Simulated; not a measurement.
# V2Si2O8, r2SCAN: a self-consistent calculation at fixed positions

Program: an electronic-structure code (development build), plane waves with its own PAW datasets. The cell is a known structure type with other elements put in, at an estimated volume. It was generated, and needn't be a real material.

## Input

Lengths are in Å, energies in eV and positions fractional. Keys for the starting density, mixing and convergence are left out.

```yaml
crystal:
  lattice:
    - [0.0, 4.64784277, 0.0]
    - [4.64784277, 0.0, 0.0]
    - [2.32392139, 2.32392139, -5.2334507]
  atoms:
    - { symbol: V, position: [0.5, 0.5, 0.0] }
    - { symbol: V, position: [0.25, 0.75, 0.5] }
    - { symbol: Si, position: [0.0, 0.0, 0.0] }
    - { symbol: Si, position: [0.75, 0.25, 0.5] }
    - { symbol: O, position: [0.24, 0.34, 0.82] }
    - { symbol: O, position: [0.09, 0.19, 0.32] }
    - { symbol: O, position: [0.94, 0.84, 0.82] }
    - { symbol: O, position: [0.59, 0.49, 0.32] }
    - { symbol: O, position: [0.51, 0.91, 0.68] }
    - { symbol: O, position: [0.66, 0.06, 0.18] }
    - { symbol: O, position: [0.81, 0.41, 0.68] }
    - { symbol: O, position: [0.16, 0.76, 0.18] }
kpoints:
  mp_grid: { grid: [4, 4, 4], shift: [0.0, 0.0, 0.0] }
magnetization:
  spin_polarized: false
scf:
  occupations: { method: fermi_dirac }
  lower_state_search: "off"
hamiltonian:
  pseudopotentials: { kind: paw }
  xc: r2scan
basis:
  ecutwfc: 500
```

## Result

- Free energy: -11667.8420 eV per cell, -972.3202 eV per atom (its zero depends on the PAW datasets)
- Energy extrapolated to zero smearing: -11667.7093 eV per cell
- Valence electrons: 82
- k-points at the start of the run: 14
- Spin: not polarised

Electrons near each atom are the smooth valence density's integral over a sphere (radii in Å: V 1.40, Si 1.40, O 0.95). The spheres may overlap, only waves up to 11 Å⁻¹ are summed, and the values aren't ionic charges.

| Atom | Electrons |
|---|---|
| V 1 | 11.93 |
| V 2 | 11.93 |
| Si 3 | 6.81 |
| Si 4 | 6.81 |
| O 5 | 5.82 |
| O 6 | 5.82 |
| O 7 | 5.82 |
| O 8 | 5.82 |
| O 9 | 5.82 |
| O 10 | 5.82 |
| O 11 | 5.82 |
| O 12 | 5.82 |

Long-wave Fourier components of the smooth valence density, as its integral over the cell times exp(-iG·r), in electrons:

| h k l | d, Å | Re | Im |
|---|---|---|---|
| 0 1 0 | 4.248 | -6.08 | 6.08 |
| 1 0 0 | 4.248 | -6.08 | -6.08 |
| 0 1 1 | 4.248 | -6.08 | -6.08 |
| 1 0 1 | 4.248 | -6.08 | 6.08 |
| 0 1 -1 | 2.790 | -2.62 | -2.62 |
| 1 0 -1 | 2.790 | -2.62 | 2.62 |
| 0 1 2 | 2.790 | -2.62 | 2.62 |
| 1 0 2 | 2.790 | -2.62 | -2.62 |
| 1 1 0 | 2.783 | 16.6 | 0.00 |
| 1 1 2 | 2.783 | 16.6 | 0.00 |
| 1 -1 1 | 2.783 | 16.6 | 0.00 |
| 1 -1 -1 | 2.783 | 16.6 | 0.00 |
| 0 0 2 | 2.617 | -4.90 | 0.00 |
| 0 2 1 | 2.324 | -5.33 | 0.00 |

This state isn't known to be the ground state.
